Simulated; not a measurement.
# LaAg2, PBE: a self-consistent calculation at fixed positions

Program: an electronic-structure code (development build), plane waves with its own PAW datasets. The cell is a known structure type with other elements put in, at an estimated volume. It was generated, and needn't be a real material.

## Input

Lengths are in Å, energies in eV and positions fractional. Keys for the starting density, mixing and convergence are left out.

```yaml
crystal:
  lattice:
    - [2.439285, 4.224961, 0.0]
    - [-2.439285, 4.224961, 0.0]
    - [0.0, 0.0, 3.43141]
  atoms:
    - { symbol: La, position: [0.0, 0.0, 0.0] }
    - { symbol: Ag, position: [0.3333, 0.3334, 0.5] }
    - { symbol: Ag, position: [0.6666, 0.6667, 0.5] }
kpoints:
  mp_grid: { grid: [4, 4, 5], shift: [0.0, 0.0, 0.0] }
magnetization:
  spin_polarized: false
scf:
  occupations: { method: fermi_dirac }
  lower_state_search: "off"
hamiltonian:
  pseudopotentials: { kind: paw }
  xc: pbe
basis:
  ecutwfc: 420
```

## Result

- Free energy: -21432.1045 eV per cell, -7144.0348 eV per atom (its zero depends on the PAW datasets)
- Energy extrapolated to zero smearing: -21432.0557 eV per cell
- Valence electrons: 49
- k-points at the start of the run: 21
- Spin: not polarised

Electrons near each atom are the smooth valence density's integral over a sphere (radii in Å: La 1.40, Ag 1.40). The spheres may overlap, only waves up to 11 Å⁻¹ are summed, and the values aren't ionic charges.

| Atom | Electrons |
|---|---|
| La 1 | 8.22 |
| Ag 2 | 18.11 |
| Ag 3 | 18.11 |

Long-wave Fourier components of the smooth valence density, as its integral over the cell times exp(-iG·r), in electrons:

| h k l | d, Å | Re | Im |
|---|---|---|---|
| 0 1 0 | 4.225 | -9.01 | 0.00 |
| 1 0 0 | 4.225 | -9.01 | 0.00 |
| 1 1 0 | 4.225 | -9.00 | 0.00 |
| 0 0 1 | 3.431 | -22.8 | 0.00 |
| 0 1 1 | 2.664 | 14.6 | 0.00 |
| 0 1 -1 | 2.664 | 14.6 | 0.00 |
| 1 0 1 | 2.664 | 14.6 | 0.00 |
| 1 0 -1 | 2.664 | 14.6 | 0.00 |
| 1 1 1 | 2.664 | 14.6 | 0.00 |
| 1 1 -1 | 2.664 | 14.6 | 0.00 |
| 1 -1 0 | 2.439 | 23.6 | 0.01 |
| 1 2 0 | 2.439 | 23.6 | -0.01 |
| 2 1 0 | 2.439 | 23.6 | 0.01 |
| 0 2 0 | 2.112 | -7.21 | 0.01 |

This state isn't known to be the ground state.
